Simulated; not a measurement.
# Ba4Si4N8, r2SCAN: a self-consistent calculation at fixed positions

Program: an electronic-structure code (development build), plane waves with its own PAW datasets. The cell is strained, with displaced atoms. It was generated, and needn't be a real material.

## Input

Lengths are in Å, energies in eV and positions fractional. Keys for the starting density, mixing and convergence are left out.

```yaml
crystal:
  lattice:
    - [5.306364, 0.067734, -0.044401]
    - [2.584534, -5.544258, 0.008441]
    - [0.060091, 0.040917, -7.356783]
  atoms:
    - { symbol: Ba, position: [0.369286, 0.30715, 0.92753] }
    - { symbol: Ba, position: [0.113756, 0.68827, 0.450978] }
    - { symbol: Ba, position: [0.679968, 0.680548, 0.06712] }
    - { symbol: Ba, position: [0.804265, 0.338487, 0.578024] }
    - { symbol: Si, position: [0.038554, 0.87885, 0.834839] }
    - { symbol: Si, position: [0.485334, 0.09502, 0.355941] }
    - { symbol: Si, position: [0.974455, 0.091708, 0.144021] }
    - { symbol: Si, position: [0.543671, 0.894081, 0.641857] }
    - { symbol: "N", position: [0.365712, 0.229064, 0.581725] }
    - { symbol: "N", position: [0.11966, 0.774693, 0.064261] }
    - { symbol: "N", position: [0.609511, 0.814939, 0.399253] }
    - { symbol: "N", position: [0.926287, 0.207257, 0.955349] }
    - { symbol: "N", position: [0.300458, 0.817959, 0.754665] }
    - { symbol: "N", position: [0.171932, 0.156633, 0.248496] }
    - { symbol: "N", position: [0.613322, 0.167785, 0.219546] }
    - { symbol: "N", position: [0.79583, 0.791345, 0.765407] }
kpoints:
  mp_grid: { grid: [4, 3, 3], shift: [0.0, 0.0, 0.5] }
magnetization:
  spin_polarized: false
scf:
  occupations: { method: methfessel_paxton, width: 0.1039 }
  lower_state_search: "off"
hamiltonian:
  pseudopotentials: { kind: paw }
  xc: r2scan
basis:
  ecutwfc: 500
```

## Result

- Free energy: -29502.3794 eV per cell, -1843.8987 eV per atom (its zero depends on the PAW datasets)
- Energy extrapolated to zero smearing: -29502.3794 eV per cell
- Valence electrons: 96
- k-points at the start of the run: 19
- Spin: not polarised

Electrons near each atom are the smooth valence density's integral over a sphere (radii in Å: Ba 1.40, Si 1.40, N 1.02). The spheres may overlap, only waves up to 11 Å⁻¹ are summed, and the values aren't ionic charges.

| Atom | Electrons |
|---|---|
| Ba 1 | 7.54 |
| Ba 2 | 7.53 |
| Ba 3 | 7.55 |
| Ba 4 | 7.46 |
| Si 5 | 6.67 |
| Si 6 | 7.57 |
| Si 7 | 6.93 |
| Si 8 | 5.98 |
| N 9 | 5.07 |
| N 10 | 5.12 |
| N 11 | 5.30 |
| N 12 | 5.25 |
| N 13 | 5.49 |
| N 14 | 5.38 |
| N 15 | 5.49 |
| N 16 | 5.45 |

Long-wave Fourier components of the smooth valence density, as the integral over the cell of the density times exp(-iG·r), in electrons:

| h k l | d, Å | Re | Im |
|---|---|---|---|
| 0 0 1 | 7.356 | 2.20 | 0.66 |
| 0 1 0 | 5.577 | 9.01 | 1.33 |
| 1 0 0 | 4.837 | -0.65 | 0.41 |
| 1 1 0 | 4.745 | -3.87 | 1.90 |
| 0 1 -1 | 4.467 | 4.58 | 2.52 |
| 0 1 1 | 4.421 | -2.85 | -3.94 |
| 1 0 1 | 4.079 | 5.68 | 0.64 |
| 1 0 -1 | 4.006 | 3.96 | -0.48 |
| 1 1 1 | 4.005 | 6.35 | 1.11 |
| 1 1 -1 | 3.969 | 5.91 | -3.08 |
| 0 0 2 | 3.678 | 4.35 | -2.11 |
| 0 1 -2 | 3.086 | -6.25 | -2.63 |
| 1 -1 0 | 3.081 | 0.93 | -4.58 |
| 0 1 2 | 3.055 | -12.3 | 0.37 |

This state isn't known to be the ground state.
